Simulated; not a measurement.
# Mn2Se2, PBE: a self-consistent calculation at fixed positions

Program: an electronic-structure code (development build), plane waves with its own PAW datasets. The cell matches entry 9008676 of the Crystallography Open Database, at 1.039 times its volume per atom.

## Input

Lengths are in Å, energies in eV and positions fractional. Keys for the starting density, mixing and convergence are left out.

```yaml
crystal:
  lattice:
    - [2.75862696, 2.75862696, 5.51725393]
    - [-2.75862696, 2.75862696, 0.0]
    - [2.75862696, 2.75862696, 0.0]
  atoms:
    - { symbol: Mn, position: [0.0, 0.0, 0.0] }
    - { symbol: Mn, position: [0.5, 0.5, 0.0] }
    - { symbol: Se, position: [0.0, 0.5, 0.5] }
    - { symbol: Se, position: [0.5, 0.0, 0.5] }
  symmetry: { detect: false, time_reversal: true }
kpoints:
  mp_grid: { grid: [3, 5, 6], shift: [0.0, 0.0, 0.0] }
magnetization:
  spin_polarized: true
scf:
  occupations: { method: cold, width: 0.0159 }
  lower_state_search: "off"
hamiltonian:
  pseudopotentials: { kind: paw }
  xc: pbe
basis:
  ecutwfc: 420
```

## Result

- Free energy: -18737.1003 eV per cell, -4684.2751 eV per atom (its zero depends on the PAW datasets)
- Energy extrapolated to zero smearing: -18737.1002 eV per cell
- Valence electrons: 62
- k-points at the start of the run: 46
- Spin: collinear
- Total spin moment of the cell: about 0.0 μB

Electrons near each atom are the smooth valence density's integral over a sphere (radii in Å: Mn 1.40, Se 1.40). The spheres may overlap, only waves up to 11 Å⁻¹ are summed, and the values aren't ionic charges. The spin moments are the program's own, from other spheres that don't overlap.

| Atom | Electrons | Spin moment, μB |
|---|---|---|
| Mn 1 | 13.80 | -4.34 |
| Mn 2 | 13.80 | 4.34 |
| Se 3 | 15.08 | -0.04 |
| Se 4 | 15.08 | 0.04 |

Long-wave Fourier components of the smooth valence density, as its integral over the cell times exp(-iG·r), in electrons:

| h k l | d, Å | Re | Im |
|---|---|---|---|
| 0 0 1 | 3.185 | -1.35 | 0.00 |
| 1 1 0 | 3.185 | -1.36 | 0.00 |
| 1 -1 0 | 3.185 | -1.36 | 0.00 |
| 2 0 1 | 3.185 | -1.35 | 0.00 |
| 2 0 0 | 2.759 | 40.1 | 0.00 |
| 1 1 1 | 2.759 | 40.1 | 0.00 |
| 1 -1 1 | 2.759 | 40.1 | 0.00 |
| 1 1 -1 | 1.951 | 29.9 | 0.00 |
| 1 -1 -1 | 1.951 | 29.9 | 0.00 |
| 3 1 1 | 1.951 | 29.9 | 0.00 |
| 3 -1 1 | 1.951 | 29.9 | 0.00 |
| 0 2 0 | 1.951 | 29.9 | 0.00 |
| 2 0 2 | 1.951 | 29.9 | 0.00 |
| 2 0 -1 | 1.663 | -0.34 | 0.00 |

This state isn't known to be the ground state.
